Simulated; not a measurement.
# Ni2F4, PBE with spin-orbit coupling: a self-consistent calculation at fixed positions

Program: an electronic-structure code (development build), plane waves with its own PAW datasets. The cell is strained, with displaced atoms. It was generated, and needn't be a real material.

## Input

Lengths are in Å, energies in eV and positions fractional. Keys for the starting density, mixing and convergence are left out.

```yaml
crystal:
  lattice:
    - [4.589461, -0.010042, -0.040606]
    - [-0.010042, 4.75309, 0.072471]
    - [-0.026931, 0.048063, 3.13237]
  atoms:
    - { symbol: Ni, position: [0.968833, 0.976856, 0.008972], spin: 2, spin_axis: [0.92378, 0.08592, -0.37316] }
    - { symbol: Ni, position: [0.507639, 0.519623, 0.499911], spin: 2, spin_axis: [0.92378, 0.08592, -0.37316] }
    - { symbol: F, position: [0.306611, 0.29224, 0.995063] }
    - { symbol: F, position: [0.206174, 0.823791, 0.474764] }
    - { symbol: F, position: [0.696221, 0.697138, 0.00556] }
    - { symbol: F, position: [0.805988, 0.189679, 0.507886] }
kpoints:
  mp_grid: { grid: [4, 4, 6], shift: [0.0, 0.5, 0.5] }
magnetization:
  noncollinear: true
  spin_orbit: true
scf:
  occupations: { method: fermi_dirac }
hamiltonian:
  pseudopotentials: { kind: paw_fr }
  xc: pbe
basis:
  ecutwfc: 420
```

## Result

- Free energy: -14912.2303 eV per cell, -2485.3717 eV per atom (its zero depends on the PAW datasets)
- Energy extrapolated to zero smearing: -14912.2294 eV per cell
- Valence electrons: 64
- k-points at the start of the run: 96
- Spin: spinor wavefunctions
- Total spin moment of the cell: about (0.0, 0.0, 0.0) μB

Electrons near each atom are the smooth valence density's integral over a sphere (radii in Å: Ni 1.38, F 0.96). The spheres may overlap, only waves up to 11 Å⁻¹ are summed, and the values aren't ionic charges. The spin moments are the program's own, under a smooth weight round each atom that overlaps its neighbours', so an atom can show some of a neighbour's spin and they needn't add up to the total.

| Atom | Electrons | Spin moment (x, y, z), μB |
|---|---|---|
| Ni 1 | 17.80 | -1.42, -0.66, -0.22 |
| Ni 2 | 17.47 | 1.44, 0.65, 0.21 |
| F 3 | 6.68 | 0.09, 0.04, 0.01 |
| F 4 | 6.72 | -0.07, -0.04, -0.01 |
| F 5 | 6.78 | 0.04, 0.02, 0.01 |
| F 6 | 6.72 | -0.10, -0.05, -0.02 |

Long-wave Fourier components of the smooth valence density, as its integral over the cell times exp(-iG·r), in electrons:

| h k l | d, Å | Re | Im |
|---|---|---|---|
| 0 1 0 | 4.751 | 1.42 | 3.77 |
| 1 0 0 | 4.589 | -0.68 | 3.59 |
| 1 -1 0 | 3.307 | 30.7 | 1.24 |
| 1 1 0 | 3.294 | 29.0 | 1.19 |
| 0 0 1 | 3.131 | 0.04 | -1.41 |
| 0 1 1 | 2.652 | 19.3 | -0.55 |
| 1 0 -1 | 2.607 | 18.8 | 2.75 |
| 0 1 -1 | 2.578 | 16.3 | 1.33 |
| 1 0 1 | 2.566 | 17.6 | 1.11 |
| 0 2 0 | 2.376 | 8.99 | 0.51 |
| 1 -1 -1 | 2.313 | 16.5 | -0.37 |
| 2 0 0 | 2.295 | 8.00 | 4.01 |
| 1 1 1 | 2.279 | -16.7 | 5.31 |
| 1 1 -1 | 2.260 | -16.4 | 7.44 |

This state isn't known to be the ground state.
